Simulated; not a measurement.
# V2Cr2O6, PBE +U: a self-consistent calculation at fixed positions

Program: an electronic-structure code (development build), plane waves with its own PAW datasets. The cell is a known structure type with other elements put in, at an estimated volume. It was generated, and needn't be a real material.

## Input

Lengths are in Å, energies in eV and positions fractional. Keys for the starting density, mixing and convergence are left out.

```yaml
crystal:
  lattice:
    - [5.11496256, 0.0, 0.0]
    - [-2.55748128, 4.4296882, 0.0]
    - [0.0, -2.95312214, 4.71747188]
  atoms:
    - { symbol: V, position: [0.35732, 0.71464, 0.07196] }
    - { symbol: V, position: [0.64268, 0.28536, 0.92804] }
    - { symbol: Cr, position: [0.14748, 0.29496, 0.44244] }
    - { symbol: Cr, position: [0.85252, 0.70504, 0.55756] }
    - { symbol: O, position: [0.56342, 0.51441, 0.73425] }
    - { symbol: O, position: [0.21984, 0.78326, 0.73425] }
    - { symbol: O, position: [0.95099, 0.17083, 0.73425] }
    - { symbol: O, position: [0.43658, 0.48559, 0.26575] }
    - { symbol: O, position: [0.78016, 0.21674, 0.26575] }
    - { symbol: O, position: [0.04901, 0.82917, 0.26575] }
kpoints:
  mp_grid: { grid: [4, 5, 4], shift: [0.0, 0.5, 0.0] }
magnetization:
  spin_polarized: true
scf:
  occupations: { method: fermi_dirac }
hamiltonian:
  pseudopotentials: { kind: paw }
  xc: pbe
  hubbard:
    projectors: all-electron-ortho-atomic
    sites:
      - { species: Cr, l: d, u_eff: 1.4 }
      - { species: V, l: d, u_eff: 3.71 }
basis:
  ecutwfc: 420
```

## Result

- Free energy: -15983.6531 eV per cell, -1598.3653 eV per atom (its zero depends on the PAW datasets)
- Energy extrapolated to zero smearing: -15983.6510 eV per cell
- Valence electrons: 90
- k-points at the start of the run: 42
- Spin: collinear
- Total spin moment of the cell: about 10.0 μB

Electrons near each atom are the smooth valence density's integral over a sphere (radii in Å: V 1.40, Cr 1.40, O 0.95). The spheres may overlap, only waves up to 11 Å⁻¹ are summed, and the values aren't ionic charges. The spin moments are the program's own, from other spheres that don't overlap.

| Atom | Electrons | Spin moment, μB |
|---|---|---|
| V 1 | 12.07 | 1.76 |
| V 2 | 12.07 | 1.76 |
| Cr 3 | 14.27 | 2.28 |
| Cr 4 | 14.27 | 2.28 |
| O 5 | 5.74 | -0.04 |
| O 6 | 5.74 | -0.04 |
| O 7 | 5.74 | -0.04 |
| O 8 | 5.74 | -0.04 |
| O 9 | 5.74 | -0.04 |
| O 10 | 5.74 | -0.04 |

Long-wave Fourier components of the smooth valence density, as its integral over the cell times exp(-iG·r), in electrons:

| h k l | d, Å | Re | Im |
|---|---|---|---|
| 0 0 1 | 4.718 | -5.96 | 0.00 |
| 0 1 -1 | 4.227 | 3.21 | 0.00 |
| 1 0 0 | 4.227 | 3.21 | 0.00 |
| 1 -1 0 | 4.227 | 3.21 | 0.00 |
| 0 1 0 | 3.755 | -13.1 | 0.00 |
| 1 0 -1 | 3.755 | -13.1 | 0.00 |
| 1 -1 1 | 3.755 | -13.1 | 0.00 |
| 0 1 -2 | 2.764 | -26.6 | 0.00 |
| 1 0 1 | 2.764 | -26.6 | 0.00 |
| 1 -1 -1 | 2.764 | -26.6 | 0.00 |
| 1 1 -1 | 2.558 | 19.6 | 0.00 |
| 1 -2 1 | 2.558 | 19.6 | 0.00 |
| 2 -1 0 | 2.558 | 19.6 | 0.00 |
| 0 1 1 | 2.385 | 0.74 | 0.00 |

This state isn't known to be the ground state.
